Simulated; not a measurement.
# Si2Co2Lu, r2SCAN: a self-consistent calculation at fixed positions

Program: an electronic-structure code (development build), plane waves with its own PAW datasets. The cell is a known structure type with other elements put in, at an estimated volume. It was generated, and needn't be a real material.

## Input

Lengths are in Å, energies in eV and positions fractional. Keys for the starting density, mixing and convergence are left out.

```yaml
crystal:
  lattice:
    - [0.0, 3.908624, 0.0]
    - [3.908624, 0.0, 0.0]
    - [1.954312, 1.954312, -4.751905]
  atoms:
    - { symbol: Si, position: [0.375, 0.375, 0.25] }
    - { symbol: Si, position: [0.625, 0.625, 0.75] }
    - { symbol: Co, position: [0.75, 0.25, 0.5] }
    - { symbol: Co, position: [0.25, 0.75, 0.5] }
    - { symbol: Lu, position: [0.0, 0.0, 0.0] }
kpoints:
  mp_grid: { grid: [5, 5, 4], shift: [0.0, 0.0, 0.0] }
magnetization:
  spin_polarized: false
scf:
  occupations: { method: gaussian, width: 0.1288 }
  lower_state_search: "off"
hamiltonian:
  pseudopotentials: { kind: paw }
  xc: r2scan
basis:
  ecutwfc: 500
```

## Result

- Free energy: -26288.5924 eV per cell, -5257.7185 eV per atom (its zero depends on the PAW datasets)
- Energy extrapolated to zero smearing: -26288.5816 eV per cell
- Valence electrons: 67
- k-points at the start of the run: 33
- Spin: not polarised

Electrons near each atom are the smooth valence density's integral over a sphere (radii in Å: Si 1.40, Co 1.39, Lu 1.40). The spheres may overlap, only waves up to 11 Å⁻¹ are summed, and the values aren't ionic charges.

| Atom | Electrons |
|---|---|
| Si 1 | 3.87 |
| Si 2 | 3.87 |
| Co 3 | 17.15 |
| Co 4 | 17.15 |
| Lu 5 | 22.88 |

Long-wave Fourier components of the smooth valence density, as its integral over the cell times exp(-iG·r), in electrons:

| h k l | d, Å | Re | Im |
|---|---|---|---|
| 0 0 1 | 4.752 | -8.95 | 0.00 |
| 0 1 0 | 3.615 | 16.5 | 0.00 |
| 0 1 1 | 3.615 | 16.5 | 0.00 |
| 1 0 0 | 3.615 | 16.5 | 0.00 |
| 1 0 1 | 3.615 | 16.5 | 0.00 |
| 1 1 1 | 2.764 | -6.26 | 0.00 |
| 1 -1 0 | 2.764 | -6.26 | 0.00 |
| 0 1 2 | 2.461 | 15.7 | 0.00 |
| 0 1 -1 | 2.461 | 15.7 | 0.00 |
| 1 0 2 | 2.461 | 15.7 | 0.00 |
| 1 0 -1 | 2.461 | 15.7 | 0.00 |
| 1 1 0 | 2.389 | 36.7 | 0.00 |
| 1 1 2 | 2.389 | 36.7 | 0.00 |
| 1 -1 1 | 2.389 | 36.7 | 0.00 |

This state isn't known to be the ground state.
